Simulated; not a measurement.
# Sr4Cu2O6, r2SCAN +U: a self-consistent calculation at fixed positions

Program: an electronic-structure code (development build), plane waves with its own PAW datasets. The cell matches entry 2002247 of the Crystallography Open Database, at 0.964 times its volume per atom.

## Input

Lengths are in Å, energies in eV and positions fractional. Keys for the starting density, mixing and convergence are left out.

```yaml
crystal:
  lattice:
    - [0.0, 0.0, 3.44215873]
    - [12.5320258, 0.0, 0.0]
    - [0.0, 3.86390959, 0.0]
  atoms:
    - { symbol: Sr, position: [0.0, 0.3524, 0.5] }
    - { symbol: Sr, position: [0.5, 0.8524, 0.0] }
    - { symbol: Sr, position: [0.0, 0.6476, 0.5] }
    - { symbol: Sr, position: [0.5, 0.1476, 0.0] }
    - { symbol: Cu, position: [0.0, 0.0, 0.5], spin: 1.0 }
    - { symbol: Cu, position: [0.5, 0.5, 0.0], spin: 1.0 }
    - { symbol: O, position: [0.0, 0.154, 0.5] }
    - { symbol: O, position: [0.5, 0.654, 0.0] }
    - { symbol: O, position: [0.0, 0.846, 0.5] }
    - { symbol: O, position: [0.5, 0.346, 0.0] }
    - { symbol: O, position: [0.0, 0.0, 0.0] }
    - { symbol: O, position: [0.5, 0.5, 0.5] }
kpoints:
  mp_grid: { grid: [5, 2, 5], shift: [0.0, 0.0, 0.0] }
magnetization:
  spin_polarized: true
scf:
  occupations: { method: fermi_dirac, width: 0.0143 }
hamiltonian:
  pseudopotentials: { kind: paw }
  xc: r2scan
  hubbard:
    projectors: all-electron-ortho-atomic
    sites: [{ species: Cu, l: d, u: 6.03, j: 0.46 }]
basis:
  ecutwfc: 500
```

## Result

- Free energy: -30904.1721 eV per cell, -2575.3477 eV per atom (its zero depends on the PAW datasets)
- Energy extrapolated to zero smearing: -30904.1721 eV per cell
- Valence electrons: 114
- k-points at the start of the run: 18
- Spin: collinear
- Total spin moment of the cell: about 2.0 μB

Electrons near each atom are the smooth valence density's integral over a sphere (radii in Å: Sr 1.40, Cu 1.40, O 0.95). The spheres may overlap, only waves up to 11 Å⁻¹ are summed, and the values aren't ionic charges. The spin moments are the program's own, from other spheres that don't overlap.

| Atom | Electrons | Spin moment, μB |
|---|---|---|
| Sr 1 | 8.18 | 0.00 |
| Sr 2 | 8.18 | 0.00 |
| Sr 3 | 8.18 | 0.00 |
| Sr 4 | 8.18 | 0.00 |
| Cu 5 | 19.22 | 0.67 |
| Cu 6 | 19.22 | 0.67 |
| O 7 | 5.71 | 0.09 |
| O 8 | 5.71 | 0.09 |
| O 9 | 5.71 | 0.09 |
| O 10 | 5.71 | 0.09 |
| O 11 | 5.77 | 0.14 |
| O 12 | 5.77 | 0.14 |

Long-wave Fourier components of the smooth valence density, as its integral over the cell times exp(-iG·r), in electrons:

| h k l | d, Å | Re | Im |
|---|---|---|---|
| 0 2 0 | 6.266 | 29.4 | 0.00 |
| 0 1 1 | 3.692 | -18.7 | 0.00 |
| 0 1 -1 | 3.692 | -18.7 | 0.00 |
| 1 1 0 | 3.319 | 38.3 | 0.00 |
| 1 -1 0 | 3.319 | 38.3 | 0.00 |
| 0 4 0 | 3.133 | 7.86 | 0.00 |
| 0 3 1 | 2.837 | -18.4 | 0.00 |
| 0 3 -1 | 2.837 | -18.4 | 0.00 |
| 1 3 0 | 2.656 | 34.3 | 0.00 |
| 1 -3 0 | 2.656 | 34.3 | 0.00 |
| 1 0 1 | 2.570 | -50.2 | 0.00 |
| 1 0 -1 | 2.570 | -50.2 | 0.00 |
| 1 2 1 | 2.378 | -8.86 | 0.00 |
| 1 2 -1 | 2.378 | -8.86 | 0.00 |

This state isn't known to be the ground state.
